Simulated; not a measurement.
# Ga2, PBE: a self-consistent calculation at fixed positions

Program: an electronic-structure code (development build), plane waves with its own PAW datasets. The system is an isolated atom, molecule or cluster in a periodic box.

## Input

Lengths are in Å, energies in eV and positions fractional. Keys for the starting density, mixing and convergence are left out.

```yaml
crystal:
  lattice:
    - [11.693964, 0.0, 0.0]
    - [0.0, 12.486605, 0.0]
    - [0.0, 0.0, 10.269006]
  atoms:
    - { symbol: Ga, position: [0.454324, 0.130737, 0.03622] }
    - { symbol: Ga, position: [0.584348, 0.016427, 0.918598] }
kpoints:
  mp_grid: { grid: [1, 1, 1], shift: [0.0, 0.0, 0.0] }
magnetization:
  spin_polarized: false
scf:
  occupations: { method: fermi_dirac }
  lower_state_search: "off"
hamiltonian:
  pseudopotentials: { kind: paw }
  xc: pbe
basis:
  ecutwfc: 420
```

## Result

- Free energy: -7562.1047 eV per cell, -3781.0523 eV per atom (its zero depends on the PAW datasets)
- Energy extrapolated to zero smearing: -7561.9194 eV per cell
- Valence electrons: 26
- k-points at the start of the run: 1
- Spin: not polarised

Electrons near each atom are the smooth valence density's integral over a sphere (radii in Å: Ga 1.40). The spheres may overlap, only waves up to 11 Å⁻¹ are summed, and the values aren't ionic charges.

| Atom | Electrons |
|---|---|
| Ga 1 | 11.66 |
| Ga 2 | 11.66 |

Long-wave Fourier components of the smooth valence density, as its integral over the cell times exp(-iG·r), in electrons:

| h k l | d, Å | Re | Im |
|---|---|---|---|
| 0 1 0 | 12.487 | 21.2 | -10.5 |
| 1 0 0 | 11.694 | -22.9 | 2.80 |
| 0 0 1 | 10.269 | 23.0 | 3.29 |
| 1 1 0 | 8.535 | -20.4 | 13.5 |
| 1 -1 0 | 8.535 | -16.6 | -5.90 |
| 0 1 1 | 7.931 | 17.2 | -5.71 |
| 0 1 -1 | 7.931 | 19.9 | -13.8 |
| 1 0 1 | 7.716 | -24.1 | -0.49 |
| 1 0 -1 | 7.716 | -16.6 | 4.49 |
| 1 1 1 | 6.564 | -20.2 | 9.55 |
| 1 1 -1 | 6.564 | -16.1 | 14.3 |
| 1 -1 1 | 6.564 | -19.2 | -10.1 |
| 1 -1 -1 | 6.564 | -9.80 | -1.97 |
| 0 2 0 | 6.243 | 10.6 | -14.0 |

This state isn't known to be the ground state.
